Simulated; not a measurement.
# FeO3Y, r2SCAN: a self-consistent calculation at fixed positions

Program: an electronic-structure code (development build), plane waves with its own PAW datasets. The cell is a known structure type with other elements put in, at an estimated volume. It was generated, and needn't be a real material.

## Input

Lengths are in Å, energies in eV and positions fractional. Keys for the starting density, mixing and convergence are left out.

```yaml
crystal:
  lattice:
    - [4.06216118, 0.0, 0.0]
    - [0.0, 4.06216118, 0.0]
    - [0.0, 0.0, 4.06216118]
  atoms:
    - { symbol: Fe, position: [0.0, 0.0, 0.0], spin: 5.0 }
    - { symbol: O, position: [0.5, 0.0, 0.0] }
    - { symbol: O, position: [0.0, 0.5, 0.0] }
    - { symbol: O, position: [0.0, 0.0, 0.5] }
    - { symbol: "Y", position: [0.5, 0.5, 0.5] }
kpoints:
  mp_grid: { grid: [5, 5, 5], shift: [0.0, 0.0, 0.0] }
magnetization:
  spin_polarized: true
scf:
  occupations: { method: fermi_dirac, width: 0.025 }
hamiltonian:
  pseudopotentials: { kind: paw }
  xc: r2scan
basis:
  ecutwfc: 500
```

## Result

- Free energy: -10054.8347 eV per cell, -2010.9669 eV per atom (its zero depends on the PAW datasets)
- Energy extrapolated to zero smearing: -10054.8335 eV per cell
- Valence electrons: 45
- k-points at the start of the run: 10
- Spin: collinear
- Total spin moment of the cell: about 5.0 μB

Electrons near each atom are the smooth valence density's integral over a sphere (radii in Å: Fe 1.40, O 0.95, Y 1.40). The spheres may overlap, only waves up to 11 Å⁻¹ are summed, and the values aren't ionic charges. The spin moments are the program's own, from other spheres that don't overlap.

| Atom | Electrons | Spin moment, μB |
|---|---|---|
| Fe 1 | 15.71 | 3.98 |
| O 2 | 5.67 | 0.23 |
| O 3 | 5.67 | 0.23 |
| O 4 | 5.67 | 0.23 |
| Y 5 | 8.41 | -0.01 |

Long-wave Fourier components of the smooth valence density, as the integral over the cell of the density times exp(-iG·r), in electrons:

| h k l | d, Å | Re | Im |
|---|---|---|---|
| 0 0 1 | 4.062 | 11.3 | 0.00 |
| 0 1 0 | 4.062 | 11.3 | 0.00 |
| 1 0 0 | 4.062 | 11.3 | 0.00 |
| 0 1 1 | 2.872 | 11.3 | 0.00 |
| 0 1 -1 | 2.872 | 11.3 | 0.00 |
| 1 0 1 | 2.872 | 11.3 | 0.00 |
| 1 0 -1 | 2.872 | 11.3 | 0.00 |
| 1 1 0 | 2.872 | 11.3 | 0.00 |
| 1 -1 0 | 2.872 | 11.3 | 0.00 |
| 1 1 1 | 2.345 | -5.28 | 0.00 |
| 1 1 -1 | 2.345 | -5.28 | 0.00 |
| 1 -1 1 | 2.345 | -5.28 | 0.00 |
| 1 -1 -1 | 2.345 | -5.28 | 0.00 |
| 0 0 2 | 2.031 | 20.6 | 0.00 |

This state isn't known to be the ground state.
